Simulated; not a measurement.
# Mo2Se8, a composed functional: a self-consistent calculation at fixed positions

Program: an electronic-structure code (development build), plane waves with its own PAW datasets. The cell is a known structure type with other elements put in, at an estimated volume. It was generated, and needn't be a real material.

## Input

Lengths are in Å, energies in eV and positions fractional. Keys for the starting density, mixing and convergence are left out.

```yaml
crystal:
  lattice:
    - [5.877542, 0.0, 0.0]
    - [2.938771, -6.161297, 0.0]
    - [2.269508, 0.0, -6.025161]
  atoms:
    - { symbol: Mo, position: [0.06241, 0.87518, 0.75] }
    - { symbol: Mo, position: [0.93759, 0.12482, 0.25] }
    - { symbol: Se, position: [0.36236, 0.82282, 0.32203] }
    - { symbol: Se, position: [0.81482, 0.82282, 0.17797] }
    - { symbol: Se, position: [0.63764, 0.17718, 0.67797] }
    - { symbol: Se, position: [0.18518, 0.17718, 0.82203] }
    - { symbol: Se, position: [0.49503, 0.5577, 0.81004] }
    - { symbol: Se, position: [0.94727, 0.5577, 0.68996] }
    - { symbol: Se, position: [0.50497, 0.4423, 0.18996] }
    - { symbol: Se, position: [0.05273, 0.4423, 0.31004] }
kpoints:
  mp_grid: { grid: [2, 2, 2], shift: [0, 0, 0] }
magnetization:
  spin_polarized: false
scf:
  occupations: { method: fermi_dirac, width: 0.0392 }
hamiltonian:
  pseudopotentials: { kind: paw }
  xc: { preset: r2scan0, exx: 0.359 }
basis:
  ecutwfc: 500
```

## Result

The hybrid ran on the mesh above. Its free energy and density were then corrected to a 4×3×3 mesh, by adding the change that an r2SCAN run showed between the two meshes.

- Free energy: -53742.3535 eV per cell, -5374.2353 eV per atom (its zero depends on the PAW datasets)
- Valence electrons: 156
- k-points at the start of the run: 6
- Spin: not polarised

Electrons near each atom are the smooth valence density's integral over a sphere (radii in Å: Mo 1.40, Se 1.40). The spheres may overlap, only waves up to 11 Å⁻¹ are summed, and the values aren't ionic charges.

| Atom | Electrons |
|---|---|
| Mo 1 | 12.43 |
| Mo 2 | 12.43 |
| Se 3 | 15.08 |
| Se 4 | 15.08 |
| Se 5 | 15.08 |
| Se 6 | 15.08 |
| Se 7 | 15.06 |
| Se 8 | 15.06 |
| Se 9 | 15.06 |
| Se 10 | 15.06 |

Long-wave Fourier components of the smooth valence density, as its integral over the cell times exp(-iG·r), in electrons:

| h k l | d, Å | Re | Im |
|---|---|---|---|
| 0 1 0 | 6.161 | -11.3 | 0.00 |
| 1 0 0 | 5.023 | 12.1 | 0.00 |
| 1 1 0 | 5.023 | 12.1 | 0.00 |
| 1 0 1 | 4.667 | -2.21 | 0.00 |
| 1 1 1 | 4.667 | 2.22 | 0.00 |
| 0 1 1 | 4.308 | 10.3 | 0.00 |
| 0 1 -1 | 4.308 | -10.3 | 0.00 |
| 1 0 -1 | 3.362 | -9.38 | 0.00 |
| 1 1 -1 | 3.362 | 9.39 | 0.00 |
| 1 2 0 | 3.291 | 10.5 | 0.00 |
| 1 -1 0 | 3.291 | 10.5 | 0.00 |
| 1 2 1 | 3.185 | -59.4 | 0.00 |
| 1 -1 1 | 3.185 | 59.4 | 0.00 |
| 0 2 0 | 3.081 | 5.95 | 0.00 |

This state isn't known to be the ground state.
